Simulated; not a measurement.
# CaAu2B2, r2SCAN0: a self-consistent calculation at fixed positions

Program: an electronic-structure code (development build), plane waves with its own PAW datasets. The cell is a known structure type with other elements put in, then strained and with its atoms displaced. It was generated, and needn't be a real material.

## Input

Lengths are in Å, energies in eV and positions fractional. Keys for the starting density, mixing and convergence are left out.

```yaml
crystal:
  lattice:
    - [-0.014004, 4.153129, 0.000134]
    - [4.135796, -0.014004, -0.007158]
    - [2.06916, 2.069408, -4.780455]
  atoms:
    - { symbol: Ca, position: [0.028974, 0.014255, 0.997185] }
    - { symbol: Au, position: [0.735376, 0.245175, 0.475894] }
    - { symbol: Au, position: [0.264626, 0.734379, 0.509561] }
    - { symbol: B, position: [0.324754, 0.388065, 0.272486] }
    - { symbol: B, position: [0.583078, 0.557229, 0.753575] }
kpoints:
  mp_grid: { grid: [3, 3, 3], shift: [0, 0, 0] }
magnetization:
  spin_polarized: false
scf:
  occupations: { method: fermi_dirac }
hamiltonian:
  pseudopotentials: { kind: paw }
  xc: r2scan0
basis:
  ecutwfc: 500
```

## Result

The hybrid ran on the mesh above. Its free energy and density were then corrected to a 5×5×4 mesh, by adding the change that an r2SCAN run showed between the two meshes.

- Free energy: -28453.5503 eV per cell, -5690.7101 eV per atom (its zero depends on the PAW datasets)
- Valence electrons: 54
- k-points at the start of the run: 14
- Spin: not polarised

Electrons near each atom are the smooth valence density's integral over a sphere (radii in Å: Ca 1.40, Au 1.40, B 1.15). The spheres may overlap, only waves up to 11 Å⁻¹ are summed, and the values aren't ionic charges.

| Atom | Electrons |
|---|---|
| Ca 1 | 8.42 |
| Au 2 | 18.10 |
| Au 3 | 18.11 |
| B 4 | 2.50 |
| B 5 | 2.44 |

Long-wave Fourier components of the smooth valence density, as its integral over the cell times exp(-iG·r), in electrons:

| h k l | d, Å | Re | Im |
|---|---|---|---|
| 0 0 1 | 4.777 | -23.5 | -1.26 |
| 1 0 0 | 3.809 | 1.62 | -1.93 |
| 1 0 1 | 3.809 | 9.62 | -1.36 |
| 0 1 1 | 3.800 | 2.98 | -0.86 |
| 0 1 0 | 3.791 | 2.60 | -1.21 |
| 1 -1 0 | 2.941 | -15.0 | 1.27 |
| 1 1 1 | 2.921 | -15.0 | -2.96 |
| 0 1 2 | 2.527 | 9.76 | 0.28 |
| 1 0 -1 | 2.527 | 5.57 | -0.44 |
| 1 0 2 | 2.527 | 0.11 | -1.05 |
| 0 1 -1 | 2.519 | 8.31 | -0.21 |
| 1 -1 -1 | 2.507 | 23.4 | -2.80 |
| 1 -1 1 | 2.501 | 24.0 | -0.74 |
| 1 1 2 | 2.494 | 22.4 | 1.59 |

This state isn't known to be the ground state.
